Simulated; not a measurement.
# K2As2Sn2, a composed functional: a self-consistent calculation at fixed positions

Program: an electronic-structure code (development build), plane waves with its own PAW datasets. The cell is a known structure type with other elements put in, then strained and with its atoms displaced. It was generated, and needn't be a real material.

## Input

Lengths are in Å, energies in eV and positions fractional. Keys for the starting density, mixing and convergence are left out.

```yaml
crystal:
  lattice:
    - [4.092125, 0.061749, -0.004036]
    - [-1.992586, 3.506024, 0.032153]
    - [-0.012635, 0.108929, 12.476415]
  atoms:
    - { symbol: K, position: [0.331067, 0.581179, 0.990246] }
    - { symbol: K, position: [0.662149, 0.315689, 0.50426] }
    - { symbol: As, position: [0.30442, 0.680534, 0.685925] }
    - { symbol: As, position: [0.683843, 0.33087, 0.189508] }
    - { symbol: Sn, position: [0.997517, 0.014237, 0.25341] }
    - { symbol: Sn, position: [0.073079, 0.066118, 0.771568] }
kpoints:
  mp_grid: { grid: [3, 4, 1], shift: [0, 0, 0] }
magnetization:
  spin_polarized: false
scf:
  occupations: { method: fermi_dirac }
hamiltonian:
  pseudopotentials: { kind: paw }
  xc:
    exchange: hjs_pbesol
    correlation: pbesol
    exx: { coeff: 0.301, omega: 0.183 }
basis:
  ecutwfc: 420
```

## Result

The hybrid ran on the mesh above. Its free energy and density were then corrected to a 5×5×2 mesh, by adding the change that a PBEsol run showed between the two meshes.

- Free energy: -24666.5116 eV per cell, -4111.0853 eV per atom (its zero depends on the PAW datasets)
- Valence electrons: 76
- k-points at the start of the run: 7
- Spin: not polarised

Electrons near each atom are the smooth valence density's integral over a sphere (radii in Å: K 1.40, As 1.40, Sn 1.40). The spheres may overlap, only waves up to 11 Å⁻¹ are summed, and the values aren't ionic charges.

| Atom | Electrons |
|---|---|
| K 1 | 7.86 |
| K 2 | 7.84 |
| As 3 | 14.31 |
| As 4 | 14.38 |
| Sn 5 | 12.46 |
| Sn 6 | 12.40 |

Long-wave Fourier components of the smooth valence density, as the integral over the cell of the density times exp(-iG·r), in electrons:

| h k l | d, Å | Re | Im |
|---|---|---|---|
| 0 0 1 | 12.475 | 1.21 | 0.49 |
| 0 0 2 | 6.237 | -27.7 | -14.7 |
| 0 0 3 | 4.158 | -3.07 | 3.19 |
| 1 0 0 | 3.588 | 3.68 | -4.38 |
| 0 1 0 | 3.535 | 0.34 | -6.63 |
| 1 -1 0 | 3.495 | 0.55 | 0.48 |
| 1 0 1 | 3.454 | 24.2 | -2.98 |
| 1 0 -1 | 3.442 | -22.3 | -1.87 |
| 0 1 1 | 3.417 | -17.2 | -0.62 |
| 0 1 -1 | 3.386 | 13.4 | 0.35 |
| 1 -1 -1 | 3.375 | 18.9 | 4.97 |
| 1 -1 1 | 3.357 | -9.36 | 2.58 |
| 1 0 2 | 3.119 | -14.2 | 11.1 |
| 0 0 4 | 3.119 | 25.4 | 15.9 |

This state isn't known to be the ground state.
